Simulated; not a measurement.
# Pb2Ti2O6, r2SCAN +U: a self-consistent calculation at fixed positions

Program: an electronic-structure code (development build), plane waves with its own PAW datasets. The cell matches entry 9011190 of the Crystallography Open Database, at 1.028 times its volume per atom.

## Input

Lengths are in Å, energies in eV and positions fractional. Keys for the starting density, mixing and convergence are left out.

```yaml
crystal:
  lattice:
    - [7.86296596, 0.0, 0.0]
    - [0.0, 3.93148298, 0.0]
    - [0.0, 0.0, 4.21006817]
  atoms:
    - { symbol: Pb, position: [0.0, 0.0, 0.0] }
    - { symbol: Pb, position: [0.5, 0.0, 0.0] }
    - { symbol: Ti, position: [0.25, 0.5, 0.54] }
    - { symbol: Ti, position: [0.75, 0.5, 0.54] }
    - { symbol: O, position: [0.25, 0.5, 0.118] }
    - { symbol: O, position: [0.75, 0.5, 0.118] }
    - { symbol: O, position: [0.25, 0.0, 0.621] }
    - { symbol: O, position: [0.75, 0.0, 0.621] }
    - { symbol: O, position: [0.0, 0.5, 0.621] }
    - { symbol: O, position: [0.5, 0.5, 0.621] }
kpoints:
  mp_grid: { grid: [3, 5, 4], shift: [0.0, 0.0, 0.5] }
magnetization:
  spin_polarized: true
scf:
  occupations: { method: fermi_dirac }
hamiltonian:
  pseudopotentials: { kind: paw }
  xc: r2scan
  hubbard:
    projectors: all-electron-ortho-atomic
    sites: [{ species: Ti, l: d, u_eff: 4.86 }]
basis:
  ecutwfc: 500
```

## Result

- Free energy: -32263.7415 eV per cell, -3226.3741 eV per atom (its zero depends on the PAW datasets)
- Energy extrapolated to zero smearing: -32263.7415 eV per cell
- Valence electrons: 88
- k-points at the start of the run: 12
- Spin: collinear, with every site's spin moment under 0.01 μB

Electrons near each atom are the smooth valence density's integral over a sphere (radii in Å: Pb 1.40, Ti 1.40, O 0.95). The spheres may overlap, only waves up to 11 Å⁻¹ are summed, and the values aren't ionic charges.

| Atom | Electrons |
|---|---|
| Pb 1 | 11.81 |
| Pb 2 | 11.81 |
| Ti 3 | 11.74 |
| Ti 4 | 11.74 |
| O 5 | 5.74 |
| O 6 | 5.74 |
| O 7 | 5.76 |
| O 8 | 5.76 |
| O 9 | 5.76 |
| O 10 | 5.76 |

Long-wave Fourier components of the smooth valence density, as its integral over the cell times exp(-iG·r), in electrons:

| h k l | d, Å | Re | Im |
|---|---|---|---|
| 0 0 1 | 4.210 | -4.99 | 11.6 |
| 0 1 0 | 3.932 | -8.49 | 0.00 |
| 2 0 0 | 3.932 | -8.49 | 0.00 |
| 0 1 1 | 2.873 | 21.0 | 2.55 |
| 0 1 -1 | 2.873 | 21.0 | -2.55 |
| 2 0 1 | 2.873 | 21.0 | 2.55 |
| 2 0 -1 | 2.873 | 21.0 | -2.55 |
| 2 1 0 | 2.780 | 18.3 | 0.00 |
| 2 -1 0 | 2.780 | 18.3 | 0.00 |
| 2 1 1 | 2.320 | 16.1 | -12.4 |
| 2 1 -1 | 2.320 | 16.1 | 12.4 |
| 2 -1 1 | 2.320 | 16.1 | -12.4 |
| 2 -1 -1 | 2.320 | 16.1 | 12.4 |
| 0 0 2 | 2.105 | 19.4 | -24.6 |

This state isn't known to be the ground state.
